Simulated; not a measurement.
# O4BrGdBi2, PBE: a self-consistent calculation at fixed positions

Program: an electronic-structure code (development build), plane waves with its own PAW datasets. The cell matches entry 1526516 of the Crystallography Open Database, at 1.021 times its volume per atom.

## Input

Lengths are in Å, energies in eV and positions fractional. Keys for the starting density, mixing and convergence are left out.

```yaml
crystal:
  lattice:
    - [3.92307076, 0.0, 0.0]
    - [0.0, 3.92307076, 0.0]
    - [0.0, 0.0, 9.23620438]
  atoms:
    - { symbol: O, position: [0.5, 0.0, 0.847] }
    - { symbol: O, position: [0.0, 0.5, 0.847] }
    - { symbol: O, position: [0.5, 0.0, 0.153] }
    - { symbol: O, position: [0.0, 0.5, 0.153] }
    - { symbol: Br, position: [0.0, 0.0, 0.5] }
    - { symbol: Gd, position: [0.0, 0.0, 0.0] }
    - { symbol: Bi, position: [0.5, 0.5, 0.7265] }
    - { symbol: Bi, position: [0.5, 0.5, 0.2735] }
kpoints:
  mp_grid: { grid: [5, 5, 2], shift: [0.5, 0.5, 0.0] }
magnetization:
  spin_polarized: true
scf:
  occupations: { method: gaussian, width: 0.076 }
hamiltonian:
  pseudopotentials: { kind: paw }
  xc: pbe
basis:
  ecutwfc: 420
```

## Result

- Free energy: -39183.9541 eV per cell, -4897.9943 eV per atom (its zero depends on the PAW datasets)
- Energy extrapolated to zero smearing: -39183.9541 eV per cell
- Valence electrons: 79
- k-points at the start of the run: 12
- Spin: collinear
- Total spin moment of the cell: about 7.0 μB

Electrons near each atom are the smooth valence density's integral over a sphere (radii in Å: O 0.95, Br 1.40, Gd 1.40, Bi 1.40). The spheres may overlap, only waves up to 11 Å⁻¹ are summed, and the values aren't ionic charges. The spin moments are the program's own, from other spheres that don't overlap.

| Atom | Electrons | Spin moment, μB |
|---|---|---|
| O 1 | 5.68 | 0.01 |
| O 2 | 5.68 | 0.01 |
| O 3 | 5.68 | 0.01 |
| O 4 | 5.68 | 0.01 |
| Br 5 | 6.07 | 0.00 |
| Gd 6 | 15.73 | 6.83 |
| Bi 7 | 12.70 | 0.00 |
| Bi 8 | 12.70 | 0.00 |

Long-wave Fourier components of the smooth valence density, as its integral over the cell times exp(-iG·r), in electrons:

| h k l | d, Å | Re | Im |
|---|---|---|---|
| 0 0 1 | 9.236 | 19.7 | 0.00 |
| 0 0 2 | 4.618 | -9.72 | 0.00 |
| 0 1 0 | 3.923 | -2.74 | 0.00 |
| 1 0 0 | 3.923 | -2.74 | 0.00 |
| 0 1 1 | 3.611 | 11.0 | 0.00 |
| 0 1 -1 | 3.611 | 11.0 | 0.00 |
| 1 0 1 | 3.611 | 11.0 | 0.00 |
| 1 0 -1 | 3.611 | 11.0 | 0.00 |
| 0 0 3 | 3.079 | -3.22 | 0.00 |
| 0 1 2 | 2.990 | 28.2 | 0.00 |
| 0 1 -2 | 2.990 | 28.2 | 0.00 |
| 1 0 2 | 2.990 | 28.2 | 0.00 |
| 1 0 -2 | 2.990 | 28.2 | 0.00 |
| 1 1 0 | 2.774 | 9.36 | 0.00 |

This state isn't known to be the ground state.
